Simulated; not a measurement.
# Sc2Au2Si2, a composed functional: a self-consistent calculation at fixed positions

Program: an electronic-structure code (development build), plane waves with its own PAW datasets. The cell matches entry 1510292 of the Crystallography Open Database, at 1.035 times its volume per atom.

## Input

Lengths are in Å, energies in eV and positions fractional. Keys for the starting density, mixing and convergence are left out.

```yaml
crystal:
  lattice:
    - [4.260291, 0.0, 0.0]
    - [-2.130145, 3.689521, 0.0]
    - [0.0, 0.0, 6.880997]
  atoms:
    - { symbol: Sc, position: [0.0, 0.0, 0.5] }
    - { symbol: Au, position: [0.6667, 0.3333, 0.2158] }
    - { symbol: Au, position: [0.6666, 0.3333, 0.7842] }
    - { symbol: Sc, position: [0.0, 0.0, 0.0] }
    - { symbol: Si, position: [0.3333, 0.6667, 0.297] }
    - { symbol: Si, position: [0.3334, 0.6667, 0.703] }
kpoints:
  mp_grid: { grid: [5, 5, 3], shift: [0.0, 0.0, 0.0] }
magnetization:
  spin_polarized: false
scf:
  occupations: { method: fermi_dirac }
  lower_state_search: "off"
hamiltonian:
  pseudopotentials: { kind: paw }
  xc: { exchange: rpbe, correlation: lda }
basis:
  ecutwfc: 420
```

## Result

- Free energy: -32146.9515 eV per cell, -5357.8252 eV per atom (its zero depends on the PAW datasets)
- Energy extrapolated to zero smearing: -32146.9254 eV per cell
- Valence electrons: 68
- k-points at the start of the run: 24
- Spin: not polarised

Electrons near each atom are the smooth valence density's integral over a sphere (radii in Å: Sc 1.40, Au 1.40, Si 1.40). The spheres may overlap, only waves up to 11 Å⁻¹ are summed, and the values aren't ionic charges.

| Atom | Electrons |
|---|---|
| Sc 1 | 9.58 |
| Au 2 | 18.13 |
| Au 3 | 18.13 |
| Sc 4 | 9.53 |
| Si 5 | 3.54 |
| Si 6 | 3.54 |

Long-wave Fourier components of the smooth valence density, as its integral over the cell times exp(-iG·r), in electrons:

| h k l | d, Å | Re | Im |
|---|---|---|---|
| 0 0 1 | 6.881 | 5.47 | 0.00 |
| 0 1 0 | 3.689 | -0.68 | -20.7 |
| 1 0 0 | 3.689 | -0.69 | 20.7 |
| 1 -1 0 | 3.689 | -0.69 | -20.7 |
| 0 0 2 | 3.441 | -12.2 | 0.00 |
| 0 1 1 | 3.252 | -2.28 | -5.37 |
| 0 1 -1 | 3.252 | -2.28 | -5.37 |
| 1 0 1 | 3.252 | -2.28 | 5.37 |
| 1 0 -1 | 3.252 | -2.28 | 5.38 |
| 1 -1 1 | 3.252 | -2.28 | -5.37 |
| 1 -1 -1 | 3.252 | -2.28 | -5.38 |
| 0 1 2 | 2.516 | 20.0 | 14.5 |
| 0 1 -2 | 2.516 | 20.0 | 14.5 |
| 1 0 2 | 2.516 | 20.1 | -14.5 |

This state isn't known to be the ground state.
